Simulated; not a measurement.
# Br16Rb4Pt4, a composed functional: a self-consistent calculation at fixed positions

Program: an electronic-structure code (development build), plane waves with its own PAW datasets. The cell is disordered. It was generated, and needn't be a real material.

## Input

Lengths are in Å, energies in eV and positions fractional. Keys for the starting density, mixing and convergence are left out.

```yaml
crystal:
  lattice:
    - [9.344422, -0.129661, -0.305319]
    - [0.326128, 9.359168, 0.151513]
    - [-1.191168, 0.554419, 8.985232]
  atoms:
    - { symbol: Br, position: [0.80671, 0.678846, 0.24801] }
    - { symbol: Br, position: [0.509248, 0.3612, 0.113223] }
    - { symbol: Br, position: [0.712237, 0.98253, 0.529739] }
    - { symbol: Br, position: [0.057083, 0.337403, 0.540538] }
    - { symbol: Br, position: [0.538752, 0.112941, 0.943661] }
    - { symbol: Br, position: [0.409892, 0.171404, 0.326208] }
    - { symbol: Br, position: [0.788496, 0.22911, 0.834968] }
    - { symbol: Br, position: [0.370449, 0.319753, 0.583128] }
    - { symbol: Rb, position: [0.354841, 0.939496, 0.633093] }
    - { symbol: Rb, position: [0.930285, 0.106553, 0.253361] }
    - { symbol: Rb, position: [0.020933, 0.496898, 0.02482] }
    - { symbol: Rb, position: [0.58796, 0.559391, 0.797997] }
    - { symbol: Br, position: [0.046773, 0.877747, 0.994789] }
    - { symbol: Br, position: [0.885175, 0.764925, 0.732544] }
    - { symbol: Br, position: [0.588187, 0.938231, 0.2232] }
    - { symbol: Br, position: [0.282165, 0.908531, 0.237466] }
    - { symbol: Br, position: [0.568957, 0.682402, 0.415506] }
    - { symbol: Br, position: [0.028431, 0.778308, 0.475068] }
    - { symbol: Br, position: [0.33621, 0.753255, 0.986263] }
    - { symbol: Br, position: [0.73469, 0.864932, 0.975376] }
    - { symbol: Pt, position: [0.999425, 0.058377, 0.701355] }
    - { symbol: Pt, position: [0.240331, 0.24495, 0.858504] }
    - { symbol: Pt, position: [0.255252, 0.60611, 0.360798] }
    - { symbol: Pt, position: [0.727453, 0.397039, 0.389253] }
kpoints:
  mp_grid: { grid: [2, 2, 2], shift: [0.5, 0.5, 0.0] }
magnetization:
  spin_polarized: false
scf:
  occupations: { method: fermi_dirac }
  lower_state_search: "off"
hamiltonian:
  pseudopotentials: { kind: paw }
  xc: { exchange: { rpw86: 0.9, rpbe: 0.1 }, correlation: pbesol }
basis:
  ecutwfc: 420
```

## Result

- Free energy: -108816.5082 eV per cell, -4534.0212 eV per atom (its zero depends on the PAW datasets)
- Energy extrapolated to zero smearing: -108816.0425 eV per cell
- Valence electrons: 220
- k-points at the start of the run: 4
- Spin: not polarised

Electrons near each atom are the smooth valence density's integral over a sphere (radii in Å: Br 1.40, Rb 1.40, Pt 1.40). The spheres may overlap, only waves up to 11 Å⁻¹ are summed, and the values aren't ionic charges.

| Atom | Electrons |
|---|---|
| Br 1 | 5.94 |
| Br 2 | 5.92 |
| Br 3 | 5.95 |
| Br 4 | 5.87 |
| Br 5 | 5.90 |
| Br 6 | 5.92 |
| Br 7 | 5.95 |
| Br 8 | 5.92 |
| Rb 9 | 7.44 |
| Rb 10 | 7.43 |
| Rb 11 | 7.43 |
| Rb 12 | 7.43 |
| Br 13 | 5.93 |
| Br 14 | 5.96 |
| Br 15 | 5.92 |
| Br 16 | 5.92 |
| Br 17 | 5.93 |
| Br 18 | 5.91 |
| Br 19 | 5.97 |
| Br 20 | 5.93 |
| Pt 21 | 16.49 |
| Pt 22 | 16.51 |
| Pt 23 | 16.47 |
| Pt 24 | 16.45 |

Long-wave Fourier components of the smooth valence density, as its integral over the cell times exp(-iG·r), in electrons:

| h k l | d, Å | Re | Im |
|---|---|---|---|
| 0 1 0 | 9.336 | 9.12 | -7.83 |
| 1 0 0 | 9.218 | 5.13 | -4.97 |
| 0 0 1 | 8.931 | -12.2 | -1.34 |
| 1 0 -1 | 7.024 | -8.98 | -22.1 |
| 0 1 1 | 6.717 | 30.1 | 19.5 |
| 1 1 0 | 6.670 | 10.4 | 0.84 |
| 1 -1 0 | 6.455 | 14.4 | -1.06 |
| 0 1 -1 | 6.219 | -9.93 | -25.4 |
| 1 0 1 | 5.940 | 5.39 | 12.4 |
| 1 -1 -1 | 5.711 | 9.70 | -38.5 |
| 1 1 -1 | 5.520 | -24.7 | 13.9 |
| 1 1 1 | 5.184 | -10.4 | -1.94 |
| 1 -1 1 | 4.855 | 1.58 | 32.5 |
| 0 2 0 | 4.668 | -3.14 | -0.15 |

This state isn't known to be the ground state.
